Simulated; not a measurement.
# Cu4Y2, a composed functional: a self-consistent calculation at fixed positions

Program: an electronic-structure code (development build), plane waves with its own PAW datasets. The cell matches entry 2310298 of the Crystallography Open Database, at 0.982 times its volume per atom.

## Input

Lengths are in Å, energies in eV and positions fractional. Keys for the starting density, mixing and convergence are left out.

```yaml
crystal:
  lattice:
    - [-2.141233, 3.425079, 3.629858]
    - [4.282467, 0.0, 0.0]
    - [2.141233, 3.425079, -3.629858]
  atoms:
    - { symbol: Cu, position: [0.214, 0.162, 0.89], spin: 1.0 }
    - { symbol: Cu, position: [0.61, 0.162, 0.286], spin: 1.0 }
    - { symbol: Cu, position: [0.786, 0.838, 0.11], spin: 1.0 }
    - { symbol: Cu, position: [0.39, 0.838, 0.714], spin: 1.0 }
    - { symbol: "Y", position: [0.796, 0.546, 0.704] }
    - { symbol: "Y", position: [0.204, 0.454, 0.296] }
kpoints:
  mp_grid: { grid: [2, 3, 2], shift: [0, 0, 0] }
magnetization:
  spin_polarized: true
scf:
  occupations: { method: cold, width: 0.0445 }
hamiltonian:
  pseudopotentials: { kind: paw }
  xc: { exchange: pbe, correlation: pbe, exx: { coeff: 0.351 } }
basis:
  ecutwfc: 420
```

## Result

The hybrid ran on the mesh above. Its free energy and density were then corrected to a 4×5×4 mesh, by adding the change that a PBE run showed between the two meshes.

- Free energy: -34200.6879 eV per cell, -5700.1147 eV per atom (its zero depends on the PAW datasets)
- Valence electrons: 98
- k-points at the start of the run: 6
- Spin: collinear
- Total spin moment of the cell: about 0.2 μB

Electrons near each atom are the smooth valence density's integral over a sphere (radii in Å: Cu 1.40, Y 1.40). The spheres may overlap, only waves up to 11 Å⁻¹ are summed, and the values aren't ionic charges. The spin moments are the program's own, from other spheres that don't overlap.

| Atom | Electrons | Spin moment, μB |
|---|---|---|
| Cu 1 | 18.76 | 0.02 |
| Cu 2 | 18.76 | 0.02 |
| Cu 3 | 18.76 | 0.02 |
| Cu 4 | 18.76 | 0.02 |
| Y 5 | 8.78 | 0.04 |
| Y 6 | 8.78 | 0.04 |

Long-wave Fourier components of the smooth valence density, as its integral over the cell times exp(-iG·r), in electrons:

| h k l | d, Å | Re | Im |
|---|---|---|---|
| 0 0 1 | 4.982 | 14.2 | 0.00 |
| 1 0 0 | 4.982 | -14.2 | 0.00 |
| 0 1 0 | 3.688 | 21.1 | 0.00 |
| 1 -1 -1 | 3.688 | 21.1 | 0.00 |
| 1 0 -1 | 3.630 | -17.7 | 0.00 |
| 1 0 1 | 3.425 | 37.3 | 0.00 |
| 0 1 -1 | 2.567 | 20.1 | 0.00 |
| 1 1 0 | 2.567 | -20.1 | 0.00 |
| 1 -1 -2 | 2.567 | 20.0 | 0.00 |
| 2 -1 -1 | 2.567 | -20.0 | 0.00 |
| 1 1 1 | 2.510 | 30.2 | 0.00 |
| 1 -1 1 | 2.510 | 30.2 | 0.00 |
| 0 1 2 | 2.510 | 30.2 | 0.00 |
| 2 -1 0 | 2.510 | 30.2 | 0.00 |

This state isn't known to be the ground state.
